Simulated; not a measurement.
# H2Y, PBE: a self-consistent calculation at fixed positions

Program: an electronic-structure code (development build), plane waves with its own PAW datasets. The cell matches entry 1539159 of the Crystallography Open Database, at 1.045 times its volume per atom.

## Input

Lengths are in Å, energies in eV and positions fractional. Keys for the starting density, mixing and convergence are left out.

```yaml
crystal:
  lattice:
    - [0.0, 2.661182, 2.661182]
    - [2.661182, 0.0, 2.661182]
    - [2.661182, 2.661182, 0.0]
  atoms:
    - { symbol: H, position: [0.25, 0.25, 0.25] }
    - { symbol: H, position: [0.75, 0.75, 0.75] }
    - { symbol: "Y", position: [0.0, 0.0, 0.0] }
kpoints:
  mp_grid: { grid: [6, 6, 6], shift: [0.0, 0.0, 0.0] }
magnetization:
  spin_polarized: false
scf:
  occupations: { method: fermi_dirac, width: 0.089 }
  lower_state_search: "off"
hamiltonian:
  pseudopotentials: { kind: paw }
  xc: pbe
basis:
  ecutwfc: 420
```

## Result

- Free energy: -3882.5218 eV per cell, -1294.1739 eV per atom (its zero depends on the PAW datasets)
- Energy extrapolated to zero smearing: -3882.5138 eV per cell
- Valence electrons: 13
- k-points at the start of the run: 16
- Spin: not polarised

Electrons near each atom are the smooth valence density's integral over a sphere (radii in Å: H 0.66, Y 1.40). The spheres may overlap, only waves up to 11 Å⁻¹ are summed, and the values aren't ionic charges.

| Atom | Electrons |
|---|---|
| H 1 | 0.67 |
| H 2 | 0.67 |
| Y 3 | 8.83 |

Long-wave Fourier components of the smooth valence density, as its integral over the cell times exp(-iG·r), in electrons:

| h k l | d, Å | Re | Im |
|---|---|---|---|
| 0 0 1 | 3.073 | 5.33 | 0.00 |
| 0 1 0 | 3.073 | 5.33 | 0.00 |
| 1 0 0 | 3.073 | 5.33 | 0.00 |
| 1 1 1 | 3.073 | 5.33 | 0.00 |
| 0 1 1 | 2.661 | 3.20 | 0.00 |
| 1 0 1 | 2.661 | 3.20 | 0.00 |
| 1 1 0 | 2.661 | 3.20 | 0.00 |
| 0 1 -1 | 1.882 | 3.39 | 0.00 |
| 1 0 -1 | 1.882 | 3.39 | 0.00 |
| 1 1 2 | 1.882 | 3.39 | 0.00 |
| 1 -1 0 | 1.882 | 3.39 | 0.00 |
| 1 2 1 | 1.882 | 3.39 | 0.00 |
| 2 1 1 | 1.882 | 3.39 | 0.00 |
| 0 1 2 | 1.605 | 1.61 | 0.00 |

This state isn't known to be the ground state.
